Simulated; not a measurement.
# HgPd, a composed functional: a self-consistent calculation at fixed positions

Program: an electronic-structure code (development build), plane waves with its own PAW datasets. The cell is a known structure type with other elements put in, then strained and with its atoms displaced. It was generated, and needn't be a real material.

## Input

Lengths are in Å, energies in eV and positions fractional. Keys for the starting density, mixing and convergence are left out.

```yaml
crystal:
  lattice:
    - [2.945243, 0.000312, -0.006804]
    - [0.000312, 2.944232, 0.006989]
    - [-0.00876, 0.008998, 3.78667]
  atoms:
    - { symbol: Hg, position: [0.050988, 0.985771, 0.00141] }
    - { symbol: Pd, position: [0.497345, 0.503823, 0.470926] }
kpoints:
  mp_grid: { grid: [6, 6, 5], shift: [0.5, 0.5, 0.0] }
magnetization:
  spin_polarized: false
scf:
  occupations: { method: fermi_dirac }
  lower_state_search: "off"
hamiltonian:
  pseudopotentials: { kind: paw }
  xc: { exchange: { pbe: 0.44, rpbe: 0.56 }, correlation: pbesol }
basis:
  ecutwfc: 420
```

## Result

- Free energy: -20823.4501 eV per cell, -10411.7250 eV per atom (its zero depends on the PAW datasets)
- Energy extrapolated to zero smearing: -20823.4387 eV per cell
- Valence electrons: 38
- k-points at the start of the run: 90
- Spin: not polarised

Electrons near each atom are the smooth valence density's integral over a sphere (radii in Å: Hg 1.40, Pd 1.40). The spheres may overlap, only waves up to 11 Å⁻¹ are summed, and the values aren't ionic charges.

| Atom | Electrons |
|---|---|
| Hg 1 | 18.80 |
| Pd 2 | 17.40 |

Long-wave Fourier components of the smooth valence density, as its integral over the cell times exp(-iG·r), in electrons:

| h k l | d, Å | Re | Im |
|---|---|---|---|
| 0 0 1 | 3.787 | 1.28 | -2.61 |
| 1 0 0 | 2.945 | 0.17 | -4.08 |
| 0 1 0 | 2.944 | 0.75 | 1.38 |
| 1 0 -1 | 2.330 | 18.1 | -4.46 |
| 0 1 1 | 2.330 | 18.6 | 2.22 |
| 1 0 1 | 2.320 | 17.9 | -1.29 |
| 0 1 -1 | 2.319 | 18.4 | -0.93 |
| 1 1 0 | 2.083 | 15.9 | -1.95 |
| 1 -1 0 | 2.082 | 15.4 | -2.96 |
| 0 0 2 | 1.893 | 13.4 | 2.31 |
| 1 -1 -1 | 1.829 | -0.23 | -1.69 |
| 1 1 1 | 1.825 | 0.14 | -2.70 |
| 1 1 -1 | 1.825 | 0.18 | -0.25 |
| 1 -1 1 | 1.819 | -0.18 | -4.10 |

This state isn't known to be the ground state.
